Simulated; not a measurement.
# NC3SOH9, r2SCAN: a self-consistent calculation at fixed positions

Program: an electronic-structure code (development build), plane waves with its own PAW datasets. The system is an isolated atom, molecule or cluster in a periodic box.

## Input

Lengths are in Å, energies in eV and positions fractional. Keys for the starting density, mixing and convergence are left out.

```yaml
crystal:
  lattice:
    - [11.545253, 0.0, 0.0]
    - [0.0, 11.368086, 0.0]
    - [0.0, 0.0, 10.721547]
  atoms:
    - { symbol: "N", position: [0.598258435, 0.628049244, 0.443923853] }
    - { symbol: C, position: [0.52970227, 0.523414464, 0.4714953] }
    - { symbol: S, position: [0.541046314, 0.418985598, 0.33909745] }
    - { symbol: C, position: [0.405345306, 0.550965555, 0.487556569] }
    - { symbol: O, position: [0.393839548, 0.633190079, 0.588674835] }
    - { symbol: C, position: [0.576683041, 0.459111684, 0.587116657] }
    - { symbol: H, position: [0.685095723, 0.602347991, 0.443274983] }
    - { symbol: H, position: [0.590253874, 0.680188074, 0.522648445] }
    - { symbol: H, position: [0.536175983, 0.319811926, 0.405648912] }
    - { symbol: H, position: [0.371581921, 0.594045137, 0.406329404] }
    - { symbol: H, position: [0.357502371, 0.474052973, 0.507592429] }
    - { symbol: H, position: [0.314904277, 0.621135853, 0.619703536] }
    - { symbol: H, position: [0.571055036, 0.522534917, 0.66090255] }
    - { symbol: H, position: [0.523698205, 0.386444793, 0.608864608] }
    - { symbol: H, position: [0.664640762, 0.434523654, 0.573011432] }
kpoints:
  mp_grid: { grid: [1, 1, 1], shift: [0.0, 0.0, 0.0] }
magnetization:
  spin_polarized: false
scf:
  occupations: { method: methfessel_paxton, width: 0.0549 }
  lower_state_search: "off"
hamiltonian:
  pseudopotentials: { kind: paw }
  xc: r2scan
basis:
  ecutwfc: 500
```

## Result

- Free energy: -2758.2448 eV per cell, -183.8830 eV per atom (its zero depends on the PAW datasets)
- Energy extrapolated to zero smearing: -2758.2448 eV per cell
- Valence electrons: 38
- k-points at the start of the run: 1
- Spin: not polarised

Electrons near each atom are the smooth valence density's integral over a sphere (radii in Å: N 1.02, C 1.06, S 1.32, O 0.95, H 0.66). The spheres may overlap, only waves up to 11 Å⁻¹ are summed, and the values aren't ionic charges.

| Atom | Electrons |
|---|---|
| N 1 | 5.45 |
| C 2 | 4.68 |
| S 3 | 5.64 |
| C 4 | 4.90 |
| O 5 | 5.97 |
| C 6 | 4.74 |
| H 7 | 0.92 |
| H 8 | 0.94 |
| H 9 | 0.78 |
| H 10 | 0.92 |
| H 11 | 0.94 |
| H 12 | 1.03 |
| H 13 | 0.90 |
| H 14 | 0.93 |
| H 15 | 0.91 |

Long-wave Fourier components of the smooth valence density, as its integral over the cell times exp(-iG·r), in electrons:

| h k l | d, Å | Re | Im |
|---|---|---|---|
| 1 0 0 | 11.545 | -30.7 | 1.71 |
| 0 1 0 | 11.368 | -30.0 | 6.69 |
| 0 0 1 | 10.722 | -30.4 | -1.25 |
| 1 1 0 | 8.100 | 27.1 | -5.88 |
| 1 -1 0 | 8.100 | 21.6 | 2.89 |
| 1 0 1 | 7.856 | 27.2 | 0.70 |
| 1 0 -1 | 7.856 | 21.5 | -2.58 |
| 0 1 1 | 7.800 | 21.3 | -6.05 |
| 0 1 -1 | 7.800 | 26.7 | -7.98 |
| 1 1 1 | 6.463 | -20.4 | 6.49 |
| 1 1 -1 | 6.463 | -21.8 | 4.87 |
| 1 -1 1 | 6.463 | -21.4 | -7.51 |
| 1 -1 -1 | 6.463 | -13.6 | -0.89 |
| 2 0 0 | 5.773 | 14.3 | -3.25 |

This state isn't known to be the ground state.
